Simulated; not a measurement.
# Ga2Na2As4K4, PBE: a self-consistent calculation at fixed positions

Program: an electronic-structure code (development build), plane waves with its own PAW datasets. The cell matches entry 8104487 of the Crystallography Open Database, at 1.008 times its volume per atom.

## Input

Lengths are in Å, energies in eV and positions fractional. Keys for the starting density, mixing and convergence are left out.

```yaml
crystal:
  lattice:
    - [0.0, 0.0, 6.591202]
    - [6.751129, 0.0, 0.0]
    - [3.375565, 7.424277, -3.295601]
  atoms:
    - { symbol: Ga, position: [0.75, 0.5, 0.0] }
    - { symbol: Ga, position: [0.25, 0.5, 0.0] }
    - { symbol: Na, position: [0.25, 0.0, 0.0] }
    - { symbol: Na, position: [0.75, 0.0, 0.0] }
    - { symbol: As, position: [0.59463, 0.60684, 0.18926] }
    - { symbol: As, position: [0.40537, 0.39316, 0.81074] }
    - { symbol: As, position: [0.90537, 0.7961, 0.81074] }
    - { symbol: As, position: [0.09463, 0.2039, 0.18926] }
    - { symbol: K, position: [0.82584, 0.41583, 0.65168] }
    - { symbol: K, position: [0.17416, 0.58417, 0.34832] }
    - { symbol: K, position: [0.67416, 0.06751, 0.34832] }
    - { symbol: K, position: [0.32584, 0.93249, 0.65168] }
kpoints:
  mp_grid: { grid: [3, 3, 3], shift: [0.0, 0.0, 0.0] }
magnetization:
  spin_polarized: false
scf:
  occupations: { method: fermi_dirac }
  lower_state_search: "off"
hamiltonian:
  pseudopotentials: { kind: paw }
  xc: pbe
basis:
  ecutwfc: 420
```

## Result

- Free energy: -36120.6110 eV per cell, -3010.0509 eV per atom (its zero depends on the PAW datasets)
- Energy extrapolated to zero smearing: -36120.6091 eV per cell
- Valence electrons: 140
- k-points at the start of the run: 8
- Spin: not polarised

Electrons near each atom are the smooth valence density's integral over a sphere (radii in Å: Ga 1.40, Na 1.40, As 1.40, K 1.40). The spheres may overlap, only waves up to 11 Å⁻¹ are summed, and the values aren't ionic charges.

| Atom | Electrons |
|---|---|
| Ga 1 | 12.03 |
| Ga 2 | 12.03 |
| Na 3 | 8.33 |
| Na 4 | 8.33 |
| As 5 | 14.10 |
| As 6 | 14.10 |
| As 7 | 14.10 |
| As 8 | 14.10 |
| K 9 | 7.83 |
| K 10 | 7.83 |
| K 11 | 7.83 |
| K 12 | 7.83 |

Long-wave Fourier components of the smooth valence density, as its integral over the cell times exp(-iG·r), in electrons:

| h k l | d, Å | Re | Im |
|---|---|---|---|
| 0 0 1 | 7.424 | 43.6 | 0.00 |
| 0 1 0 | 6.146 | -19.9 | 0.00 |
| 0 1 1 | 6.146 | -19.9 | 0.00 |
| 0 1 2 | 3.992 | -3.87 | 0.00 |
| 0 1 -1 | 3.992 | -3.87 | 0.00 |
| 1 1 1 | 3.981 | -22.0 | 0.00 |
| 1 1 -1 | 3.981 | 22.0 | 0.00 |
| 1 -1 0 | 3.981 | 22.0 | 0.00 |
| 1 -1 -2 | 3.981 | -22.0 | 0.00 |
| 0 0 2 | 3.712 | -6.66 | 0.00 |
| 0 2 1 | 3.376 | -24.6 | 0.00 |
| 2 0 -1 | 3.296 | 32.3 | 0.00 |
| 0 2 0 | 3.073 | 31.1 | 0.00 |
| 0 2 2 | 3.073 | 31.1 | 0.00 |

This state isn't known to be the ground state.
